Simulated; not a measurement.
# B2Ir3Er, r2SCAN: a self-consistent calculation at fixed positions

Program: an electronic-structure code (development build), plane waves with its own PAW datasets. The cell is a slab in vacuum. It was generated, and needn't be a real material.

## Input

Lengths are in Å, energies in eV and positions fractional. Keys for the starting density, mixing and convergence are left out.

```yaml
crystal:
  lattice:
    - [3.121746, 0.0, 0.0]
    - [0.091594, 5.39692, 0.0]
    - [0.0, 0.0, 20.94313395]
  atoms:
    - { symbol: B, position: [0.001647, 0.819111, 0.59413906] }
    - { symbol: B, position: [0.003852, 0.734285, 0.45669315] }
    - { symbol: Ir, position: [0.464089, 0.545208, 0.43358491], spin: 1.0 }
    - { symbol: Ir, position: [0.522797, 0.058641, 0.40586094], spin: -1.0 }
    - { symbol: Ir, position: [0.510451, 0.789093, 0.52457444], spin: 1.0 }
    - { symbol: Er, position: [0.015824, 0.285553, 0.53046748], spin: -3.0 }
kpoints:
  mp_grid: { grid: [6, 4, 1], shift: [0.5, 0.5, 0.0] }
magnetization:
  spin_polarized: true
scf:
  occupations: { method: fermi_dirac }
hamiltonian:
  pseudopotentials: { kind: paw }
  xc: r2scan
efield:
  axis: 3
  dipole_correction: true
basis:
  ecutwfc: 500
```

## Result

- Free energy: -48254.1089 eV per cell, -8042.3515 eV per atom (its zero depends on the PAW datasets)
- Energy extrapolated to zero smearing: -48254.0314 eV per cell
- Valence electrons: 79
- k-points at the start of the run: 12
- Spin: collinear
- Total spin moment of the cell: about -2.5 μB

Electrons near each atom are the smooth valence density's integral over a sphere (radii in Å: B 1.15, Ir 1.40, Er 1.40). The spheres may overlap, only waves up to 11 Å⁻¹ are summed, and the values aren't ionic charges. The spin moments are the program's own, from other spheres that don't overlap.

| Atom | Electrons | Spin moment, μB |
|---|---|---|
| B 1 | 2.52 | 0.23 |
| B 2 | 3.76 | 0.00 |
| Ir 3 | 16.65 | -0.01 |
| Ir 4 | 15.67 | 0.02 |
| Ir 5 | 16.58 | -0.03 |
| Er 6 | 19.88 | -2.83 |

Long-wave Fourier components of the smooth valence density, as its integral over the cell times exp(-iG·r), in electrons:

| h k l | d, Å | Re | Im |
|---|---|---|---|
| 0 0 1 | 20.943 | -72.5 | -8.63 |
| 0 0 2 | 10.472 | 55.4 | 13.1 |
| 0 0 3 | 6.981 | -33.4 | -11.2 |
| 0 1 0 | 5.397 | -0.28 | -1.09 |
| 0 0 4 | 5.236 | 13.0 | 3.35 |
| 0 1 1 | 5.226 | 0.94 | -0.55 |
| 0 1 -1 | 5.226 | 2.02 | 2.36 |
| 0 1 2 | 4.797 | -4.31 | 1.09 |
| 0 1 -2 | 4.797 | -4.36 | -2.02 |
| 0 1 3 | 4.270 | 9.02 | 0.25 |
| 0 1 -3 | 4.270 | 5.07 | -0.26 |
| 0 0 5 | 4.189 | 1.13 | 7.83 |
| 0 1 4 | 3.758 | -12.8 | -3.17 |
| 0 1 -4 | 3.758 | -2.80 | 3.66 |

This state isn't known to be the ground state. An open f shell has many self-consistent states, and a run often ends in a higher one.
